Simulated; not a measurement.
# Zn4Tl8, PBE with spin-orbit coupling: a self-consistent calculation at fixed positions

Program: an electronic-structure code (development build), plane waves with its own PAW datasets. The cell is a known structure type with other elements put in, then strained and with its atoms displaced. It was generated, and needn't be a real material.

## Input

Lengths are in Å, energies in eV and positions fractional. Keys for the starting density, mixing and convergence are left out.

```yaml
crystal:
  lattice:
    - [3.071512, 5.304718, 0.005846]
    - [-3.050774, 5.292745, 0.00495]
    - [0.001476, 0.010264, 10.08041]
  atoms:
    - { symbol: Zn, position: [0.323175, 0.360126, 0.058767] }
    - { symbol: Zn, position: [0.656056, 0.6846, 0.57961] }
    - { symbol: Zn, position: [0.361285, 0.314922, 0.447134] }
    - { symbol: Zn, position: [0.678671, 0.647659, 0.918599] }
    - { symbol: Tl, position: [0.047837, 0.981246, 0.998108] }
    - { symbol: Tl, position: [0.984791, 0.980777, 0.510348] }
    - { symbol: Tl, position: [0.363989, 0.814518, 0.259152] }
    - { symbol: Tl, position: [0.162765, 0.193835, 0.754667] }
    - { symbol: Tl, position: [0.82845, 0.349419, 0.26957] }
    - { symbol: Tl, position: [0.658782, 0.169435, 0.740018] }
    - { symbol: Tl, position: [0.828266, 0.812655, 0.250893] }
    - { symbol: Tl, position: [0.186347, 0.659206, 0.742507] }
kpoints:
  mp_grid: { grid: [4, 4, 2], shift: [0.5, 0.5, 0.5] }
magnetization:
  noncollinear: true
  spin_orbit: true
scf:
  occupations: { method: fermi_dirac }
hamiltonian:
  pseudopotentials: { kind: paw_fr }
  xc: pbe
basis:
  ecutwfc: 420
```

## Result

- Free energy: -105111.0407 eV per cell, -8759.2534 eV per atom (its zero depends on the PAW datasets)
- Energy extrapolated to zero smearing: -105110.9139 eV per cell
- Valence electrons: 152
- k-points at the start of the run: 16
- Spin: spinor wavefunctions, with every site's spin moment under 0.01 μB

Electrons near each atom are the smooth valence density's integral over a sphere (radii in Å: Zn 1.40, Tl 1.40). The spheres may overlap, only waves up to 11 Å⁻¹ are summed, and the values aren't ionic charges.

| Atom | Electrons |
|---|---|
| Zn 1 | 10.85 |
| Zn 2 | 10.86 |
| Zn 3 | 10.86 |
| Zn 4 | 10.85 |
| Tl 5 | 11.28 |
| Tl 6 | 11.35 |
| Tl 7 | 11.35 |
| Tl 8 | 11.34 |
| Tl 9 | 11.34 |
| Tl 10 | 11.36 |
| Tl 11 | 11.34 |
| Tl 12 | 11.37 |

Long-wave Fourier components of the smooth valence density, as its integral over the cell times exp(-iG·r), in electrons:

| h k l | d, Å | Re | Im |
|---|---|---|---|
| 0 0 1 | 10.080 | -3.42 | 4.26 |
| 1 0 0 | 5.310 | 5.22 | -0.58 |
| 1 1 0 | 5.299 | 7.65 | 0.10 |
| 0 1 0 | 5.292 | 4.23 | 3.39 |
| 0 0 2 | 5.040 | -13.3 | 0.58 |
| 1 0 1 | 4.701 | 7.36 | -4.97 |
| 1 0 -1 | 4.696 | -1.75 | -5.84 |
| 1 1 1 | 4.694 | -4.47 | -3.22 |
| 0 1 1 | 4.687 | 1.74 | 1.07 |
| 1 1 -1 | 4.686 | 4.02 | -4.30 |
| 0 1 -1 | 4.684 | -8.64 | 0.33 |
| 1 0 2 | 3.658 | -4.16 | -5.31 |
| 1 1 2 | 3.656 | 5.80 | 4.90 |
| 1 0 -2 | 3.653 | 0.40 | -5.31 |

This state isn't known to be the ground state.
